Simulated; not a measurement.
# Ir2Mo2, PBE: a self-consistent calculation at fixed positions

Program: an electronic-structure code (development build), plane waves with its own PAW datasets. The cell is strained, with displaced atoms. It was generated, and needn't be a real material.

## Input

Lengths are in Å, energies in eV and positions fractional. Keys for the starting density, mixing and convergence are left out.

```yaml
crystal:
  lattice:
    - [4.496652, 0.000695, 0.012576]
    - [0.000432, 2.785154, -0.000965]
    - [0.01364, -0.001684, 4.838727]
  atoms:
    - { symbol: Ir, position: [0.257579, 0.531346, 0.675971] }
    - { symbol: Ir, position: [0.747075, 0.468057, 0.32808] }
    - { symbol: Mo, position: [0.254733, 0.038464, 0.171795] }
    - { symbol: Mo, position: [0.751293, 0.04993, 0.815642] }
kpoints:
  mp_grid: { grid: [4, 6, 4], shift: [0.0, 0.5, 0.0] }
magnetization:
  spin_polarized: false
scf:
  occupations: { method: cold, width: 0.0541 }
  lower_state_search: "off"
hamiltonian:
  pseudopotentials: { kind: paw }
  xc: pbe
basis:
  ecutwfc: 420
```

## Result

- Free energy: -33783.7910 eV per cell, -8445.9477 eV per atom (its zero depends on the PAW datasets)
- Energy extrapolated to zero smearing: -33783.7911 eV per cell
- Valence electrons: 62
- k-points at the start of the run: 48
- Spin: not polarised

Electrons near each atom are the smooth valence density's integral over a sphere (radii in Å: Ir 1.40, Mo 1.40). The spheres may overlap, only waves up to 11 Å⁻¹ are summed, and the values aren't ionic charges.

| Atom | Electrons |
|---|---|
| Ir 1 | 16.18 |
| Ir 2 | 16.18 |
| Mo 3 | 12.81 |
| Mo 4 | 12.85 |

Long-wave Fourier components of the smooth valence density, as its integral over the cell times exp(-iG·r), in electrons:

| h k l | d, Å | Re | Im |
|---|---|---|---|
| 0 0 1 | 4.839 | -3.01 | 0.54 |
| 1 0 0 | 4.497 | -1.11 | 0.02 |
| 1 0 1 | 3.303 | 4.27 | -0.86 |
| 1 0 -1 | 3.285 | -3.80 | -0.85 |
| 0 1 0 | 2.785 | -4.39 | -3.96 |
| 0 0 2 | 2.419 | -16.2 | -0.35 |
| 0 1 -1 | 2.415 | 14.1 | -1.34 |
| 0 1 1 | 2.413 | 9.50 | -1.34 |
| 1 1 0 | 2.368 | 3.72 | -0.12 |
| 1 -1 0 | 2.367 | -3.00 | -0.09 |
| 2 0 0 | 2.248 | -24.2 | 0.80 |
| 1 0 2 | 2.135 | -17.6 | -0.05 |
| 1 -1 1 | 2.130 | -18.6 | -2.31 |
| 1 1 1 | 2.129 | -20.5 | 2.49 |

This state isn't known to be the ground state.
